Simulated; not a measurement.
# B3N6LiSr4, r2SCAN: a self-consistent calculation at fixed positions

Program: an electronic-structure code (development build), plane waves with its own PAW datasets. The cell is strained, with displaced atoms. It was generated, and needn't be a real material.

## Input

Lengths are in Å, energies in eV and positions fractional. Keys for the starting density, mixing and convergence are left out.

```yaml
crystal:
  lattice:
    - [-3.713565, 3.731396, 3.818584]
    - [3.96705, -3.688872, 4.029544]
    - [3.749327, 3.724634, -3.77606]
  atoms:
    - { symbol: B, position: [0.973476, 0.492377, 0.48073] }
    - { symbol: B, position: [0.497455, 0.998167, 0.485039] }
    - { symbol: B, position: [0.509803, 0.49562, 0.001661] }
    - { symbol: "N", position: [0.019162, 0.340449, 0.338375] }
    - { symbol: "N", position: [0.308142, 0.99431, 0.321343] }
    - { symbol: "N", position: [0.977996, 0.656835, 0.67664] }
    - { symbol: "N", position: [0.690452, 0.04143, 0.721832] }
    - { symbol: "N", position: [0.334707, 0.323202, 0.992879] }
    - { symbol: "N", position: [0.691379, 0.66607, 0.981792] }
    - { symbol: Li, position: [0.997357, 0.993883, 0.005223] }
    - { symbol: Sr, position: [0.51502, 0.493969, 0.49428] }
    - { symbol: Sr, position: [0.493153, 0.005764, 0.996113] }
    - { symbol: Sr, position: [0.997522, 0.997056, 0.520776] }
    - { symbol: Sr, position: [0.006524, 0.497354, 0.994072] }
kpoints:
  mp_grid: { grid: [4, 3, 4], shift: [0.0, 0.5, 0.0] }
magnetization:
  spin_polarized: false
scf:
  occupations: { method: cold, width: 0.1302 }
  lower_state_search: "off"
hamiltonian:
  pseudopotentials: { kind: paw }
  xc: r2scan
basis:
  ecutwfc: 500
```

## Result

- Free energy: -17220.1857 eV per cell, -1230.0133 eV per atom (its zero depends on the PAW datasets)
- Energy extrapolated to zero smearing: -17220.1857 eV per cell
- Valence electrons: 82
- k-points at the start of the run: 26
- Spin: not polarised

Electrons near each atom are the smooth valence density's integral over a sphere (radii in Å: B 1.15, N 1.02, Li 1.40, Sr 1.40). The spheres may overlap, only waves up to 11 Å⁻¹ are summed, and the values aren't ionic charges.

| Atom | Electrons |
|---|---|
| B 1 | 4.35 |
| B 2 | 4.09 |
| B 3 | 4.06 |
| N 4 | 5.07 |
| N 5 | 5.10 |
| N 6 | 5.07 |
| N 7 | 4.92 |
| N 8 | 5.11 |
| N 9 | 4.93 |
| Li 10 | 2.58 |
| Sr 11 | 8.04 |
| Sr 12 | 8.03 |
| Sr 13 | 8.01 |
| Sr 14 | 8.06 |

Long-wave Fourier components of the smooth valence density, as the integral over the cell of the density times exp(-iG·r), in electrons:

| h k l | d, Å | Re | Im |
|---|---|---|---|
| 0 1 0 | 5.681 | -0.23 | -1.85 |
| 1 0 0 | 5.430 | 2.13 | 1.17 |
| 0 0 1 | 5.381 | 2.29 | 1.98 |
| 0 1 -1 | 5.372 | 1.33 | -0.65 |
| 1 -1 0 | 5.334 | 0.81 | -3.29 |
| 1 0 -1 | 5.323 | 2.34 | -1.02 |
| 1 1 -1 | 3.918 | -5.15 | 1.67 |
| 1 -1 -1 | 3.852 | -5.15 | 0.40 |
| 1 -1 1 | 3.728 | -5.30 | 0.55 |
| 1 1 0 | 3.251 | -10.7 | 0.07 |
| 0 1 1 | 3.221 | -8.04 | 0.62 |
| 0 2 -1 | 3.215 | -12.7 | -0.90 |
| 1 -2 0 | 3.189 | -11.6 | -0.51 |
| 1 0 1 | 3.137 | -13.0 | 0.66 |

This state isn't known to be the ground state.
